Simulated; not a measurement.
# Cs4Y4Cd4Se12, r2SCAN: a self-consistent calculation at fixed positions

Program: an electronic-structure code (development build), plane waves with its own PAW datasets. The cell is strained, with displaced atoms. It was generated, and needn't be a real material.

## Input

Lengths are in Å, energies in eV and positions fractional. Keys for the starting density, mixing and convergence are left out.

```yaml
crystal:
  lattice:
    - [8.350507, 0.221782, -0.064566]
    - [1.880697, -7.880683, -0.160245]
    - [4.259521, -0.090683, -11.497788]
  atoms:
    - { symbol: Cs, position: [0.511752, 0.540181, 0.746677] }
    - { symbol: Cs, position: [0.006323, 0.475113, 0.761371] }
    - { symbol: Cs, position: [0.004337, 0.462297, 0.248659] }
    - { symbol: Cs, position: [0.486925, 0.487407, 0.252661] }
    - { symbol: "Y", position: [0.962331, 0.026517, 0.990701] }
    - { symbol: "Y", position: [0.470224, 0.016645, 0.992625] }
    - { symbol: "Y", position: [0.251805, 0.992749, 0.503234] }
    - { symbol: "Y", position: [0.75687, 0.007152, 0.51865] }
    - { symbol: Cd, position: [0.349898, 0.077972, 0.744935] }
    - { symbol: Cd, position: [0.870165, 0.057512, 0.755087] }
    - { symbol: Cd, position: [0.186416, 0.899351, 0.252462] }
    - { symbol: Cd, position: [0.661004, 0.910266, 0.259243] }
    - { symbol: Se, position: [0.209627, 0.24036, 0.951608] }
    - { symbol: Se, position: [0.676998, 0.238311, 0.957644] }
    - { symbol: Se, position: [0.078936, 0.752491, 0.453947] }
    - { symbol: Se, position: [0.575479, 0.758091, 0.467699] }
    - { symbol: Se, position: [0.313975, 0.784155, 0.028126] }
    - { symbol: Se, position: [0.801689, 0.747512, 0.033577] }
    - { symbol: Se, position: [0.43002, 0.237699, 0.531185] }
    - { symbol: Se, position: [0.888004, 0.261217, 0.552778] }
    - { symbol: Se, position: [0.145575, 0.894205, 0.73477] }
    - { symbol: Se, position: [0.637702, 0.884064, 0.755791] }
    - { symbol: Se, position: [0.330601, 0.153398, 0.247482] }
    - { symbol: Se, position: [0.829136, 0.089786, 0.270472] }
kpoints:
  mp_grid: { grid: [3, 3, 2], shift: [0.5, 0.0, 0.5] }
magnetization:
  spin_polarized: false
scf:
  occupations: { method: gaussian, width: 0.0621 }
  lower_state_search: "off"
hamiltonian:
  pseudopotentials: { kind: paw }
  xc: r2scan
basis:
  ecutwfc: 500
```

## Result

- Free energy: -137026.9624 eV per cell, -5709.4568 eV per atom (its zero depends on the PAW datasets)
- Energy extrapolated to zero smearing: -137026.9624 eV per cell
- Valence electrons: 352
- k-points at the start of the run: 9
- Spin: not polarised

Electrons near each atom are the smooth valence density's integral over a sphere (radii in Å: Cs 1.40, Y 1.40, Cd 1.40, Se 1.40). The spheres may overlap, only waves up to 11 Å⁻¹ are summed, and the values aren't ionic charges.

| Atom | Electrons |
|---|---|
| Cs 1 | 6.71 |
| Cs 2 | 6.68 |
| Cs 3 | 6.69 |
| Cs 4 | 6.69 |
| Y 5 | 8.72 |
| Y 6 | 9.01 |
| Y 7 | 8.75 |
| Y 8 | 8.78 |
| Cd 9 | 18.81 |
| Cd 10 | 18.89 |
| Cd 11 | 18.75 |
| Cd 12 | 18.86 |
| Se 13 | 15.15 |
| Se 14 | 15.15 |
| Se 15 | 15.10 |
| Se 16 | 15.07 |
| Se 17 | 15.18 |
| Se 18 | 15.00 |
| Se 19 | 15.07 |
| Se 20 | 15.07 |
| Se 21 | 15.30 |
| Se 22 | 15.20 |
| Se 23 | 15.08 |
| Se 24 | 15.27 |

Long-wave Fourier components of the smooth valence density, as its integral over the cell times exp(-iG·r), in electrons:

| h k l | d, Å | Re | Im |
|---|---|---|---|
| 0 0 1 | 11.459 | -3.46 | 5.70 |
| 0 1 0 | 7.924 | 124 | 0.07 |
| 1 0 1 | 7.715 | -4.34 | 0.52 |
| 1 0 0 | 7.682 | -7.65 | -0.93 |
| 0 1 1 | 6.631 | 22.8 | 4.05 |
| 0 1 -1 | 6.409 | -22.6 | -9.22 |
| 1 1 1 | 6.206 | 1.07 | 0.25 |
| 1 1 0 | 6.096 | -4.19 | -0.79 |
| 0 0 2 | 5.729 | -17.6 | 8.09 |
| 1 0 2 | 5.600 | -7.25 | 5.80 |
| 1 0 -1 | 5.562 | 0.88 | -6.07 |
| 1 -1 0 | 5.075 | -0.14 | -2.00 |
| 1 -1 1 | 5.032 | 4.57 | 1.02 |
| 1 1 2 | 4.984 | -7.21 | -1.14 |

This state isn't known to be the ground state.
